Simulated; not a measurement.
# N2SbLi2, r2SCAN: a self-consistent calculation at fixed positions

Program: an electronic-structure code (development build), plane waves with its own PAW datasets. The cell is a known structure type with other elements put in, at an estimated volume. It was generated, and needn't be a real material.

## Input

Lengths are in Å, energies in eV and positions fractional. Keys for the starting density, mixing and convergence are left out.

```yaml
crystal:
  lattice:
    - [0.0, 3.4567, 0.0]
    - [3.4567, 0.0, 0.0]
    - [1.72835, 1.72835, -5.792469]
  atoms:
    - { symbol: "N", position: [0.25, 0.75, 0.5] }
    - { symbol: "N", position: [0.75, 0.25, 0.5] }
    - { symbol: Sb, position: [0.0, 0.0, 0.0] }
    - { symbol: Li, position: [0.344, 0.344, 0.312] }
    - { symbol: Li, position: [0.656, 0.656, 0.688] }
kpoints:
  mp_grid: { grid: [5, 5, 3], shift: [0.5, 0.5, 0.5] }
magnetization:
  spin_polarized: false
scf:
  occupations: { method: methfessel_paxton, width: 0.0174 }
  lower_state_search: "off"
hamiltonian:
  pseudopotentials: { kind: paw }
  xc: r2scan
basis:
  ecutwfc: 500
```

## Result

- Free energy: -7673.9868 eV per cell, -1534.7974 eV per atom (its zero depends on the PAW datasets)
- Energy extrapolated to zero smearing: -7673.9868 eV per cell
- Valence electrons: 31
- k-points at the start of the run: 24
- Spin: not polarised

Electrons near each atom are the smooth valence density's integral over a sphere (radii in Å: N 1.02, Sb 1.40, Li 1.40). The spheres may overlap, only waves up to 11 Å⁻¹ are summed, and the values aren't ionic charges.

| Atom | Electrons |
|---|---|
| N 1 | 4.38 |
| N 2 | 4.38 |
| Sb 3 | 12.83 |
| Li 4 | 3.44 |
| Li 5 | 3.44 |

Long-wave Fourier components of the smooth valence density, as its integral over the cell times exp(-iG·r), in electrons:

| h k l | d, Å | Re | Im |
|---|---|---|---|
| 0 0 1 | 5.793 | 1.58 | 0.00 |
| 0 1 0 | 3.312 | 7.28 | 0.00 |
| 0 1 1 | 3.312 | 7.28 | 0.00 |
| 1 0 0 | 3.312 | 7.28 | 0.00 |
| 1 0 1 | 3.312 | 7.28 | 0.00 |
| 0 0 2 | 2.896 | 12.4 | 0.00 |
| 0 1 2 | 2.576 | 11.1 | 0.00 |
| 0 1 -1 | 2.576 | 11.1 | 0.00 |
| 1 0 2 | 2.576 | 11.1 | 0.00 |
| 1 0 -1 | 2.576 | 11.1 | 0.00 |
| 1 1 1 | 2.444 | 5.08 | 0.00 |
| 1 -1 0 | 2.444 | 5.07 | 0.00 |
| 1 1 0 | 2.252 | 10.2 | 0.00 |
| 1 1 2 | 2.252 | 10.2 | 0.00 |

This state isn't known to be the ground state.
